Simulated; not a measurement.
# MnKCs2F6, PBEsol: a self-consistent calculation at fixed positions

Program: an electronic-structure code (development build), plane waves with its own PAW datasets. The cell is strained, with displaced atoms. It was generated, and needn't be a real material.

## Input

Lengths are in Å, energies in eV and positions fractional. Keys for the starting density, mixing and convergence are left out.

```yaml
crystal:
  lattice:
    - [-0.00265, 4.627602, 4.623283]
    - [4.626649, -0.005289, 4.625922]
    - [4.625091, 4.628682, -0.00373]
  atoms:
    - { symbol: Mn, position: [0.025691, 0.98513, 0.981629] }
    - { symbol: K, position: [0.498852, 0.48038, 0.518522] }
    - { symbol: Cs, position: [0.246939, 0.255905, 0.244976] }
    - { symbol: Cs, position: [0.756635, 0.738577, 0.723017] }
    - { symbol: F, position: [0.203888, 0.207571, 0.819409] }
    - { symbol: F, position: [0.774298, 0.780598, 0.21543] }
    - { symbol: F, position: [0.796805, 0.19378, 0.197134] }
    - { symbol: F, position: [0.215687, 0.790579, 0.776859] }
    - { symbol: F, position: [0.201816, 0.78632, 0.217213] }
    - { symbol: F, position: [0.786579, 0.217257, 0.7828] }
kpoints:
  mp_grid: { grid: [4, 4, 4], shift: [0.5, 0.5, 0.5] }
magnetization:
  spin_polarized: false
scf:
  occupations: { method: fermi_dirac }
  lower_state_search: "off"
hamiltonian:
  pseudopotentials: { kind: paw }
  xc: pbesol
basis:
  ecutwfc: 420
```

## Result

- Free energy: -21367.3495 eV per cell, -2136.7350 eV per atom (its zero depends on the PAW datasets)
- Energy extrapolated to zero smearing: -21367.1601 eV per cell
- Valence electrons: 84
- k-points at the start of the run: 32
- Spin: not polarised

Electrons near each atom are the smooth valence density's integral over a sphere (radii in Å: Mn 1.40, K 1.40, Cs 1.40, F 0.96). The spheres may overlap, only waves up to 11 Å⁻¹ are summed, and the values aren't ionic charges.

| Atom | Electrons |
|---|---|
| Mn 1 | 15.19 |
| K 2 | 7.85 |
| Cs 3 | 6.68 |
| Cs 4 | 6.68 |
| F 5 | 6.69 |
| F 6 | 6.64 |
| F 7 | 6.66 |
| F 8 | 6.70 |
| F 9 | 6.67 |
| F 10 | 6.66 |

Long-wave Fourier components of the smooth valence density, as its integral over the cell times exp(-iG·r), in electrons:

| h k l | d, Å | Re | Im |
|---|---|---|---|
| 0 1 0 | 5.348 | 14.9 | 0.58 |
| 0 0 1 | 5.345 | 15.1 | 1.95 |
| 1 0 0 | 5.344 | 15.6 | -1.80 |
| 1 1 1 | 5.340 | 15.7 | 1.10 |
| 1 0 1 | 4.631 | 22.4 | -2.66 |
| 0 1 1 | 4.627 | 22.9 | -1.18 |
| 1 1 0 | 4.627 | 22.3 | -0.80 |
| 0 1 -1 | 3.275 | 14.3 | -1.21 |
| 1 -1 0 | 3.275 | 14.4 | -2.78 |
| 1 0 -1 | 3.272 | 14.4 | -3.13 |
| 1 1 2 | 3.272 | 14.0 | -0.63 |
| 1 2 1 | 3.271 | 14.2 | 1.57 |
| 2 1 1 | 3.271 | 13.7 | -1.15 |
| 1 -1 1 | 2.794 | 5.08 | -0.90 |

This state isn't known to be the ground state.
